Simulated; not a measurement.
# Br6HfCa4, r2SCAN: a self-consistent calculation at fixed positions

Program: an electronic-structure code (development build), plane waves with its own PAW datasets. The cell is a known structure type with other elements put in, at an estimated volume. It was generated, and needn't be a real material.

## Input

Lengths are in Å, energies in eV and positions fractional. Keys for the starting density, mixing and convergence are left out.

```yaml
crystal:
  lattice:
    - [6.849343, 0.0, 0.0]
    - [0.6332, 6.877879, 0.0]
    - [1.966073, 2.033202, 7.446245]
  atoms:
    - { symbol: Br, position: [0.1227, 0.6477, 0.1084] }
    - { symbol: Br, position: [0.8773, 0.3523, 0.8916] }
    - { symbol: Hf, position: [0.0, 0.0, 0.0] }
    - { symbol: Br, position: [0.2157, 0.0229, 0.6954] }
    - { symbol: Br, position: [0.7843, 0.9771, 0.3046] }
    - { symbol: Br, position: [0.27, 0.127, 0.0884] }
    - { symbol: Br, position: [0.73, 0.873, 0.9116] }
    - { symbol: Ca, position: [0.50408, 0.4202, 0.28775] }
    - { symbol: Ca, position: [0.49592, 0.5798, 0.71225] }
    - { symbol: Ca, position: [0.27738, 0.68076, 0.45809] }
    - { symbol: Ca, position: [0.72262, 0.31924, 0.54191] }
kpoints:
  mp_grid: { grid: [3, 3, 3], shift: [0.5, 0.0, 0.0] }
magnetization:
  spin_polarized: false
scf:
  occupations: { method: fermi_dirac }
  lower_state_search: "off"
hamiltonian:
  pseudopotentials: { kind: paw }
  xc: r2scan
basis:
  ecutwfc: 500
```

## Result

- Free energy: -39783.2822 eV per cell, -3616.6620 eV per atom (its zero depends on the PAW datasets)
- Energy extrapolated to zero smearing: -39783.1326 eV per cell
- Valence electrons: 108
- k-points at the start of the run: 14
- Spin: not polarised

Electrons near each atom are the smooth valence density's integral over a sphere (radii in Å: Br 1.40, Hf 1.40, Ca 1.40). The spheres may overlap, only waves up to 11 Å⁻¹ are summed, and the values aren't ionic charges.

| Atom | Electrons |
|---|---|
| Br 1 | 6.20 |
| Br 2 | 6.20 |
| Hf 3 | 24.40 |
| Br 4 | 6.20 |
| Br 5 | 6.20 |
| Br 6 | 6.23 |
| Br 7 | 6.23 |
| Ca 8 | 8.52 |
| Ca 9 | 8.52 |
| Ca 10 | 8.52 |
| Ca 11 | 8.52 |

Long-wave Fourier components of the smooth valence density, as its integral over the cell times exp(-iG·r), in electrons:

| h k l | d, Å | Re | Im |
|---|---|---|---|
| 0 0 1 | 7.446 | 18.6 | 0.00 |
| 1 0 0 | 6.635 | 13.0 | 0.00 |
| 0 1 0 | 6.635 | 14.1 | 0.00 |
| 0 1 1 | 5.765 | 30.1 | 0.00 |
| 1 0 1 | 5.645 | 29.5 | 0.00 |
| 1 1 1 | 4.862 | 18.4 | 0.00 |
| 1 1 0 | 4.752 | 43.4 | 0.00 |
| 1 -1 0 | 4.634 | 22.3 | 0.00 |
| 1 0 -1 | 4.467 | 34.5 | 0.00 |
| 0 1 -1 | 4.410 | 29.3 | 0.00 |
| 1 -1 -1 | 3.974 | 25.9 | 0.00 |
| 1 -1 1 | 3.896 | 23.0 | 0.00 |
| 0 0 2 | 3.723 | 18.6 | 0.00 |
| 0 1 2 | 3.688 | 17.2 | 0.00 |

This state isn't known to be the ground state.
